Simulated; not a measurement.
# LiGa15P16, PBE: a self-consistent calculation at fixed positions

Program: an electronic-structure code (development build), plane waves with its own PAW datasets. The cell is a crystal's, with a point defect. It was generated, and needn't be a real material.

## Input

Lengths are in Å, energies in eV and positions fractional. Keys for the starting density, mixing and convergence are left out.

```yaml
crystal:
  lattice:
    - [-5.515055, 5.515055, 5.515055]
    - [5.515055, -5.515055, 5.515055]
    - [5.515055, 5.515055, -5.515055]
  atoms:
    - { symbol: Li, position: [0.0, 0.0, 0.0] }
    - { symbol: Ga, position: [0.0, 0.25, 0.75] }
    - { symbol: Ga, position: [0.0, 0.5, 0.5] }
    - { symbol: Ga, position: [0.0, 0.75, 0.25] }
    - { symbol: Ga, position: [0.25, 0.0, 0.75] }
    - { symbol: Ga, position: [0.25, 0.25, 0.5] }
    - { symbol: Ga, position: [0.25, 0.5, 0.25] }
    - { symbol: Ga, position: [0.25, 0.75, 0.0] }
    - { symbol: Ga, position: [0.5, 0.0, 0.5] }
    - { symbol: Ga, position: [0.5, 0.25, 0.25] }
    - { symbol: Ga, position: [0.5, 0.5, 0.0] }
    - { symbol: Ga, position: [0.5, 0.75, 0.75] }
    - { symbol: Ga, position: [0.75, 0.0, 0.25] }
    - { symbol: Ga, position: [0.75, 0.25, 0.0] }
    - { symbol: Ga, position: [0.75, 0.5, 0.75] }
    - { symbol: Ga, position: [0.75, 0.75, 0.5] }
    - { symbol: P, position: [0.25, 0.25, 0.25], spin: 0.25 }
    - { symbol: P, position: [0.25, 0.5, 0.0] }
    - { symbol: P, position: [0.25, 0.75, 0.75] }
    - { symbol: P, position: [0.25, 0.0, 0.5] }
    - { symbol: P, position: [0.5, 0.25, 0.0] }
    - { symbol: P, position: [0.5, 0.5, 0.75] }
    - { symbol: P, position: [0.5, 0.75, 0.5] }
    - { symbol: P, position: [0.5, 0.0, 0.25] }
    - { symbol: P, position: [0.75, 0.25, 0.75] }
    - { symbol: P, position: [0.75, 0.5, 0.5] }
    - { symbol: P, position: [0.75, 0.75, 0.25] }
    - { symbol: P, position: [0.75, 0.0, 0.0], spin: 0.25 }
    - { symbol: P, position: [0.0, 0.25, 0.5] }
    - { symbol: P, position: [0.0, 0.5, 0.25] }
    - { symbol: P, position: [0.0, 0.75, 0.0], spin: 0.25 }
    - { symbol: P, position: [0.0, 0.0, 0.75], spin: 0.25 }
kpoints:
  mp_grid: { grid: [3, 3, 3], shift: [0.5, 0.5, 0.5] }
magnetization:
  spin_polarized: true
scf:
  occupations: { method: fermi_dirac, width: 0.0418 }
hamiltonian:
  pseudopotentials: { kind: paw }
  xc: pbe
basis:
  ecutwfc: 420
total_charge: -1
```

## Result

- Free energy: -69046.4403 eV per cell, -2157.7013 eV per atom (its zero depends on the PAW datasets)
- Energy extrapolated to zero smearing: -69046.4089 eV per cell
- Valence electrons: 279
- k-points at the start of the run: 4
- Spin: collinear, with every site's spin moment under 0.01 μB

Electrons near each atom are the smooth valence density's integral over a sphere (radii in Å: Li 1.40, Ga 1.40, P 1.39). The spheres may overlap, only waves up to 11 Å⁻¹ are summed, and the values aren't ionic charges.

| Atom | Electrons |
|---|---|
| Li 1 | 3.15 |
| Ga 2 | 12.24 |
| Ga 3 | 12.24 |
| Ga 4 | 12.24 |
| Ga 5 | 12.24 |
| Ga 6 | 12.24 |
| Ga 7 | 12.24 |
| Ga 8 | 12.24 |
| Ga 9 | 12.24 |
| Ga 10 | 12.24 |
| Ga 11 | 12.24 |
| Ga 12 | 12.24 |
| Ga 13 | 12.24 |
| Ga 14 | 12.24 |
| Ga 15 | 12.24 |
| Ga 16 | 12.24 |
| P 17 | 4.54 |
| P 18 | 4.63 |
| P 19 | 4.63 |
| P 20 | 4.63 |
| P 21 | 4.63 |
| P 22 | 4.63 |
| P 23 | 4.63 |
| P 24 | 4.63 |
| P 25 | 4.63 |
| P 26 | 4.63 |
| P 27 | 4.63 |
| P 28 | 4.54 |
| P 29 | 4.63 |
| P 30 | 4.63 |
| P 31 | 4.54 |
| P 32 | 4.54 |

Long-wave Fourier components of the smooth valence density, as its integral over the cell times exp(-iG·r), in electrons:

| h k l | d, Å | Re | Im |
|---|---|---|---|
| 1 0 -1 | 7.800 | -9.29 | 0.00 |
| 1 -1 0 | 7.800 | -9.29 | 0.00 |
| 0 0 1 | 7.800 | -9.29 | 0.00 |
| 0 1 0 | 7.800 | -9.29 | 0.00 |
| 0 1 -1 | 7.800 | -9.29 | 0.00 |
| 1 0 0 | 7.800 | -9.29 | 0.00 |
| 1 -1 -1 | 5.515 | -8.88 | 0.00 |
| 1 1 -1 | 5.515 | -8.88 | 0.00 |
| 1 -1 1 | 5.515 | -8.88 | 0.00 |
| 0 1 1 | 4.503 | -8.39 | 0.11 |
| 0 1 -2 | 4.503 | -8.39 | 0.11 |
| 1 0 -2 | 4.503 | -8.39 | 0.11 |
| 1 1 -2 | 4.503 | -8.39 | 0.11 |
| 1 -2 0 | 4.503 | -8.39 | 0.11 |

This state isn't known to be the ground state.
